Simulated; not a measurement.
# Al6PbSb2Sn4Co2, PBE: a self-consistent calculation at fixed positions

Program: an electronic-structure code (development build), plane waves with its own PAW datasets. The cell is a stack of two films. It was generated, and needn't be a real material.

## Input

Lengths are in Å, energies in eV and positions fractional. Keys for the starting density, mixing and convergence are left out.

```yaml
crystal:
  lattice:
    - [5.501158, -0.002956, -3.3e-05]
    - [-0.728358, -5.376878, 0.004094]
    - [-5.8e-05, -0.007299, 9.567707]
  atoms:
    - { symbol: Al, position: [0.188679, 0.293033, 0.324713] }
    - { symbol: Al, position: [0.167568, 0.901889, 0.105489] }
    - { symbol: Al, position: [0.197844, 0.854115, 0.443239] }
    - { symbol: Al, position: [0.619834, 0.178301, 0.102531] }
    - { symbol: Al, position: [0.567325, 0.232181, 0.454963] }
    - { symbol: Al, position: [0.625547, 0.695676, 0.312136] }
    - { symbol: Pb, position: [0.889823, 0.516281, 0.098106] }
    - { symbol: Sb, position: [0.406462, 0.0394, 0.299514] }
    - { symbol: Sb, position: [0.387877, 0.551196, 0.476546] }
    - { symbol: Sn, position: [0.047439, 0.094739, 0.658417] }
    - { symbol: Sn, position: [0.546402, 0.025758, 0.852846] }
    - { symbol: Sn, position: [0.168355, 0.427638, 0.92157] }
    - { symbol: Sn, position: [0.683788, 0.504947, 0.720743] }
    - { symbol: Co, position: [0.970811, 0.8848, 0.877749] }
    - { symbol: Co, position: [0.225107, 0.652628, 0.687965] }
kpoints:
  mp_grid: { grid: [4, 4, 2], shift: [0.0, 0.0, 0.0] }
magnetization:
  spin_polarized: false
scf:
  occupations: { method: fermi_dirac }
  lower_state_search: "off"
hamiltonian:
  pseudopotentials: { kind: paw }
  xc: pbe
basis:
  ecutwfc: 420
```

## Result

- Free energy: -62416.1671 eV per cell, -4161.0778 eV per atom (its zero depends on the PAW datasets)
- Energy extrapolated to zero smearing: -62416.0200 eV per cell
- Valence electrons: 152
- k-points at the start of the run: 20
- Spin: not polarised

Electrons near each atom are the smooth valence density's integral over a sphere (radii in Å: Al 1.40, Pb 1.40, Sb 1.40, Sn 1.40, Co 1.39). The spheres may overlap, only waves up to 11 Å⁻¹ are summed, and the values aren't ionic charges.

| Atom | Electrons |
|---|---|
| Al 1 | 3.35 |
| Al 2 | 2.48 |
| Al 3 | 3.60 |
| Al 4 | 2.77 |
| Al 5 | 3.50 |
| Al 6 | 2.73 |
| Pb 7 | 12.69 |
| Sb 8 | 14.82 |
| Sb 9 | 14.43 |
| Sn 10 | 12.35 |
| Sn 11 | 12.35 |
| Sn 12 | 12.51 |
| Sn 13 | 12.26 |
| Co 14 | 16.79 |
| Co 15 | 16.88 |

Long-wave Fourier components of the smooth valence density, as its integral over the cell times exp(-iG·r), in electrons:

| h k l | d, Å | Re | Im |
|---|---|---|---|
| 0 0 1 | 9.568 | 4.93 | 34.8 |
| 1 0 0 | 5.452 | 5.23 | -21.5 |
| 0 1 0 | 5.377 | -6.64 | 10.8 |
| 0 0 2 | 4.784 | -15.2 | 11.9 |
| 1 0 1 | 4.737 | 24.9 | 34.8 |
| 1 0 -1 | 4.736 | 20.1 | -0.94 |
| 0 1 1 | 4.691 | -5.49 | -4.55 |
| 0 1 -1 | 4.685 | 17.7 | 1.76 |
| 1 -1 0 | 4.113 | -6.10 | -4.01 |
| 1 -1 -1 | 3.780 | 2.80 | -19.5 |
| 1 -1 1 | 3.777 | -18.1 | -0.29 |
| 1 0 2 | 3.596 | 8.97 | -16.2 |
| 1 1 0 | 3.596 | 5.10 | 9.46 |
| 1 0 -2 | 3.595 | 1.42 | 11.0 |

This state isn't known to be the ground state.
